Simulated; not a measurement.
# LuTl, HSE06: a self-consistent calculation at fixed positions

Program: an electronic-structure code (development build), plane waves with its own PAW datasets. The cell is a known structure type with other elements put in, at an estimated volume. It was generated, and needn't be a real material.

## Input

Lengths are in Å, energies in eV and positions fractional. Keys for the starting density, mixing and convergence are left out.

```yaml
crystal:
  lattice:
    - [3.752053, 0.0, 0.0]
    - [0.0, 3.752053, 0.0]
    - [0.0, 0.0, 3.752053]
  atoms:
    - { symbol: Lu, position: [0.0, 0.0, 0.0] }
    - { symbol: Tl, position: [0.5, 0.5, 0.5] }
kpoints:
  mp_grid: { grid: [3, 3, 3], shift: [0, 0, 0] }
magnetization:
  spin_polarized: false
scf:
  occupations: { method: methfessel_paxton, width: 0.0178 }
hamiltonian:
  pseudopotentials: { kind: paw }
  xc: hse06
basis:
  ecutwfc: 420
```

## Result

The hybrid ran on the mesh above. Its free energy and density were then corrected to a 5×5×5 mesh, by adding the change that a PBE run showed between the two meshes.

- Free energy: -26180.6342 eV per cell, -13090.3171 eV per atom (its zero depends on the PAW datasets)
- Valence electrons: 38
- k-points at the start of the run: 4
- Spin: not polarised

Electrons near each atom are the smooth valence density's integral over a sphere (radii in Å: Lu 1.40, Tl 1.40). The spheres may overlap, only waves up to 11 Å⁻¹ are summed, and the values aren't ionic charges.

| Atom | Electrons |
|---|---|
| Lu 1 | 22.73 |
| Tl 2 | 11.44 |

Long-wave Fourier components of the smooth valence density, as its integral over the cell times exp(-iG·r), in electrons:

| h k l | d, Å | Re | Im |
|---|---|---|---|
| 0 0 1 | 3.752 | 10.6 | 0.00 |
| 0 1 0 | 3.752 | 10.6 | 0.00 |
| 1 0 0 | 3.752 | 10.6 | 0.00 |
| 0 1 1 | 2.653 | 21.8 | 0.00 |
| 0 1 -1 | 2.653 | 21.8 | 0.00 |
| 1 0 1 | 2.653 | 21.8 | 0.00 |
| 1 0 -1 | 2.653 | 21.8 | 0.00 |
| 1 1 0 | 2.653 | 21.8 | 0.00 |
| 1 -1 0 | 2.653 | 21.8 | 0.00 |
| 1 1 1 | 2.166 | 9.31 | 0.00 |
| 1 1 -1 | 2.166 | 9.31 | 0.00 |
| 1 -1 1 | 2.166 | 9.31 | 0.00 |
| 1 -1 -1 | 2.166 | 9.31 | 0.00 |
| 0 0 2 | 1.876 | 15.1 | 0.00 |

This state isn't known to be the ground state.
